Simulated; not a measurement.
# F6In2, PBEsol: a self-consistent calculation at fixed positions

Program: an electronic-structure code (development build), plane waves with its own PAW datasets. The cell is strained, with displaced atoms. It was generated, and needn't be a real material.

## Input

Lengths are in Å, energies in eV and positions fractional. Keys for the starting density, mixing and convergence are left out.

```yaml
crystal:
  lattice:
    - [1.394896, -4.331182, -0.001457]
    - [-0.019414, 2.379314, -3.868135]
    - [6.070463, 4.312248, 0.02724]
  atoms:
    - { symbol: F, position: [0.852299, 0.781418, 0.745197] }
    - { symbol: F, position: [0.291472, 0.38627, 0.740706] }
    - { symbol: F, position: [0.66724, 0.17202, 0.745709] }
    - { symbol: F, position: [0.162354, 0.255929, 0.246177] }
    - { symbol: F, position: [0.787122, 0.687393, 0.244802] }
    - { symbol: F, position: [0.338097, 0.857099, 0.252426] }
    - { symbol: In, position: [0.997661, 0.967328, 0.007908] }
    - { symbol: In, position: [0.465702, 0.513218, 0.490372] }
kpoints:
  mp_grid: { grid: [5, 5, 3], shift: [0.0, 0.0, 0.5] }
magnetization:
  spin_polarized: false
scf:
  occupations: { method: fermi_dirac }
  lower_state_search: "off"
hamiltonian:
  pseudopotentials: { kind: paw }
  xc: pbesol
basis:
  ecutwfc: 420
```

## Result

- Free energy: -15850.7386 eV per cell, -1981.3423 eV per atom (its zero depends on the PAW datasets)
- Energy extrapolated to zero smearing: -15850.7246 eV per cell
- Valence electrons: 68
- k-points at the start of the run: 38
- Spin: not polarised

Electrons near each atom are the smooth valence density's integral over a sphere (radii in Å: F 0.96, In 1.40). The spheres may overlap, only waves up to 11 Å⁻¹ are summed, and the values aren't ionic charges.

| Atom | Electrons |
|---|---|
| F 1 | 6.65 |
| F 2 | 6.66 |
| F 3 | 6.61 |
| F 4 | 6.67 |
| F 5 | 6.69 |
| F 6 | 6.70 |
| In 7 | 11.26 |
| In 8 | 11.20 |

Long-wave Fourier components of the smooth valence density, as its integral over the cell times exp(-iG·r), in electrons:

| h k l | d, Å | Re | Im |
|---|---|---|---|
| 0 0 1 | 6.988 | -0.50 | -1.19 |
| 1 0 0 | 3.873 | 0.65 | -1.93 |
| 0 1 0 | 3.872 | 0.53 | 3.44 |
| 1 -1 -1 | 3.863 | 1.75 | -3.91 |
| 1 -1 0 | 3.694 | 24.9 | 0.62 |
| 1 0 -1 | 3.689 | 25.9 | 4.40 |
| 0 1 1 | 3.673 | 24.6 | -0.39 |
| 0 0 2 | 3.494 | -19.2 | -1.71 |
| 0 1 -1 | 3.158 | 8.05 | 2.65 |
| 1 0 1 | 3.150 | 7.32 | -0.05 |
| 1 -1 -2 | 3.136 | 7.37 | 2.19 |
| 1 -1 1 | 2.881 | -0.99 | -3.99 |
| 1 0 -2 | 2.872 | -0.56 | 0.47 |
| 0 1 2 | 2.858 | -1.07 | 0.21 |

This state isn't known to be the ground state.
